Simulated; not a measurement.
# LiO3H3, a composed functional: a self-consistent calculation at fixed positions

Program: an electronic-structure code (development build), plane waves with its own PAW datasets. The system is an isolated atom, molecule or cluster in a periodic box.

## Input

Lengths are in Å, energies in eV and positions fractional. Keys for the starting density, mixing and convergence are left out.

```yaml
crystal:
  lattice:
    - [11.813603, 0.0, 0.0]
    - [0.0, 12.628681, 0.0]
    - [0.0, 0.0, 12.82095]
  atoms:
    - { symbol: Li, position: [0.584838932, 0.498969636, 0.501130881] }
    - { symbol: O, position: [0.482618176, 0.38836582, 0.486681206] }
    - { symbol: H, position: [0.415161068, 0.409666304, 0.475147937] }
    - { symbol: O, position: [0.517922633, 0.568104878, 0.617458312] }
    - { symbol: H, position: [0.449642991, 0.595745297, 0.61140424] }
    - { symbol: O, position: [0.559190784, 0.586061032, 0.392078956] }
    - { symbol: H, position: [0.495039712, 0.61163418, 0.382541688] }
kpoints:
  mp_grid: { grid: [1, 1, 1], shift: [0.0, 0.0, 0.0] }
magnetization:
  spin_polarized: false
scf:
  occupations: { method: gaussian, width: 0.0175 }
  lower_state_search: "off"
hamiltonian:
  pseudopotentials: { kind: paw }
  xc: { exchange: b88, correlation: pbe }
basis:
  ecutwfc: 420
```

## Result

- Free energy: -1952.7424 eV per cell, -278.9632 eV per atom (its zero depends on the PAW datasets)
- Energy extrapolated to zero smearing: -1952.7303 eV per cell
- Valence electrons: 24
- k-points at the start of the run: 1
- Spin: not polarised

Electrons near each atom are the smooth valence density's integral over a sphere (radii in Å: Li 1.40, O 0.95, H 0.66). The spheres may overlap, only waves up to 11 Å⁻¹ are summed, and the values aren't ionic charges.

| Atom | Electrons |
|---|---|
| Li 1 | 3.80 |
| O 2 | 5.74 |
| H 3 | 1.41 |
| O 4 | 5.70 |
| H 5 | 1.31 |
| O 6 | 5.78 |
| H 7 | 1.48 |

Long-wave Fourier components of the smooth valence density, as its integral over the cell times exp(-iG·r), in electrons:

| h k l | d, Å | Re | Im |
|---|---|---|---|
| 0 0 1 | 12.821 | -20.0 | -0.37 |
| 0 1 0 | 12.629 | -20.1 | 2.26 |
| 1 0 0 | 11.814 | -22.5 | 2.95 |
| 0 1 1 | 8.997 | 16.7 | -0.64 |
| 0 1 -1 | 8.997 | 16.8 | -0.67 |
| 1 0 1 | 8.688 | 19.7 | -2.13 |
| 1 0 -1 | 8.688 | 17.8 | -2.38 |
| 1 1 0 | 8.627 | 16.8 | -4.76 |
| 1 -1 0 | 8.627 | 20.8 | -0.73 |
| 1 1 1 | 7.158 | -14.6 | 3.50 |
| 1 1 -1 | 7.158 | -13.4 | 1.83 |
| 1 -1 1 | 7.158 | -18.2 | 1.17 |
| 1 -1 -1 | 7.158 | -16.3 | 2.10 |
| 0 0 2 | 6.410 | 10.7 | 1.10 |

This state isn't known to be the ground state.
